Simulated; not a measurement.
# V2Te2, r2SCAN: a self-consistent calculation at fixed positions

Program: an electronic-structure code (development build), plane waves with its own PAW datasets. The cell is a known structure type with other elements put in, at an estimated volume. It was generated, and needn't be a real material.

## Input

Lengths are in Å, energies in eV and positions fractional. Keys for the starting density, mixing and convergence are left out.

```yaml
crystal:
  lattice:
    - [5.8087758, 2.9043879, 2.9043879]
    - [2.9043879, 5.8087758, 2.9043879]
    - [2.9043879, 2.9043879, 5.8087758]
  atoms:
    - { symbol: V, position: [0.0, 0.0, 0.0], spin: 3.0 }
    - { symbol: V, position: [0.5, 0.5, 0.5], spin: -3.0 }
    - { symbol: Te, position: [0.25, 0.25, 0.25] }
    - { symbol: Te, position: [0.75, 0.75, 0.75] }
kpoints:
  mp_grid: { grid: [5, 5, 5], shift: [0.5, 0.5, 0.5] }
magnetization:
  spin_polarized: true
scf:
  occupations: { method: fermi_dirac, width: 0.0158 }
hamiltonian:
  pseudopotentials: { kind: paw }
  xc: r2scan
basis:
  ecutwfc: 500
```

## Result

- Free energy: -19825.7486 eV per cell, -4956.4371 eV per atom (its zero depends on the PAW datasets)
- Energy extrapolated to zero smearing: -19825.7486 eV per cell
- Valence electrons: 58
- k-points at the start of the run: 19
- Spin: collinear
- Total spin moment of the cell: about 0.0 μB

Electrons near each atom are the smooth valence density's integral over a sphere (radii in Å: V 1.40, Te 1.40). The spheres may overlap, only waves up to 11 Å⁻¹ are summed, and the values aren't ionic charges. The spin moments are the program's own, from other spheres that don't overlap.

| Atom | Electrons | Spin moment, μB |
|---|---|---|
| V 1 | 11.78 | 2.73 |
| V 2 | 11.78 | -2.73 |
| Te 3 | 14.28 | 0.00 |
| Te 4 | 14.28 | 0.00 |

Long-wave Fourier components of the smooth valence density, as the integral over the cell of the density times exp(-iG·r), in electrons:

| h k l | d, Å | Re | Im |
|---|---|---|---|
| 0 1 1 | 3.354 | -2.72 | 0.00 |
| 1 1 0 | 3.354 | -2.72 | 0.00 |
| 1 0 1 | 3.354 | -2.72 | 0.00 |
| 2 2 2 | 3.354 | -2.68 | 0.00 |
| 1 2 1 | 2.904 | 34.5 | 0.00 |
| 2 1 1 | 2.904 | 34.5 | 0.00 |
| 1 1 2 | 2.904 | 34.5 | 0.00 |
| 1 0 -1 | 2.054 | 24.3 | 0.00 |
| 1 -1 0 | 2.054 | 24.3 | 0.00 |
| 2 3 3 | 2.054 | 24.4 | 0.00 |
| 3 2 3 | 2.054 | 24.4 | 0.00 |
| 0 1 -1 | 2.054 | 24.3 | 0.00 |
| 3 3 2 | 2.054 | 24.4 | 0.00 |
| 1 3 2 | 1.751 | 0.04 | 0.00 |

This state isn't known to be the ground state.
